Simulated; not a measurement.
# TmI, a composed functional: a self-consistent calculation at fixed positions

Program: an electronic-structure code (development build), plane waves with its own PAW datasets. The cell is a known structure type with other elements put in, at an estimated volume. It was generated, and needn't be a real material.

## Input

Lengths are in Å, energies in eV and positions fractional. Keys for the starting density, mixing and convergence are left out.

```yaml
crystal:
  lattice:
    - [0.0, 3.148695, 3.148695]
    - [3.148695, 0.0, 3.148695]
    - [3.148695, 3.148695, 0.0]
  atoms:
    - { symbol: Tm, position: [0.0, 0.0, 0.0] }
    - { symbol: I, position: [0.5, 0.5, 0.5] }
kpoints:
  mp_grid: { grid: [5, 5, 5], shift: [0.0, 0.0, 0.0] }
magnetization:
  spin_polarized: false
scf:
  occupations: { method: cold, width: 0.0229 }
  lower_state_search: "off"
hamiltonian:
  pseudopotentials: { kind: paw }
  xc:
    exchange: { pbe: { weight: 1.0, kappa: 0.484, mu: 0.1396 } }
    correlation: { pbe: { weight: 1.0, beta: 0.0573 } }
basis:
  ecutwfc: 420
```

## Result

- Free energy: -20242.5189 eV per cell, -10121.2595 eV per atom (its zero depends on the PAW datasets)
- Energy extrapolated to zero smearing: -20242.5224 eV per cell
- Valence electrons: 40
- k-points at the start of the run: 10
- Spin: not polarised

Electrons near each atom are the smooth valence density's integral over a sphere (radii in Å: Tm 1.40, I 1.40). The spheres may overlap, only waves up to 11 Å⁻¹ are summed, and the values aren't ionic charges.

| Atom | Electrons |
|---|---|
| Tm 1 | 20.94 |
| I 2 | 15.23 |

Long-wave Fourier components of the smooth valence density, as its integral over the cell times exp(-iG·r), in electrons:

| h k l | d, Å | Re | Im |
|---|---|---|---|
| 0 0 1 | 3.636 | 5.79 | 0.00 |
| 0 1 0 | 3.636 | 5.79 | 0.00 |
| 1 0 0 | 3.636 | 5.79 | 0.00 |
| 1 1 1 | 3.636 | 5.79 | 0.00 |
| 0 1 1 | 3.149 | 26.7 | 0.00 |
| 1 0 1 | 3.149 | 26.7 | 0.00 |
| 1 1 0 | 3.149 | 26.7 | 0.00 |
| 0 1 -1 | 2.227 | 20.4 | 0.00 |
| 1 0 -1 | 2.227 | 20.4 | 0.00 |
| 1 1 2 | 2.227 | 20.4 | 0.00 |
| 1 -1 0 | 2.227 | 20.4 | 0.00 |
| 1 2 1 | 2.227 | 20.4 | 0.00 |
| 2 1 1 | 2.227 | 20.4 | 0.00 |
| 0 1 2 | 1.899 | 5.15 | 0.00 |

This state isn't known to be the ground state.
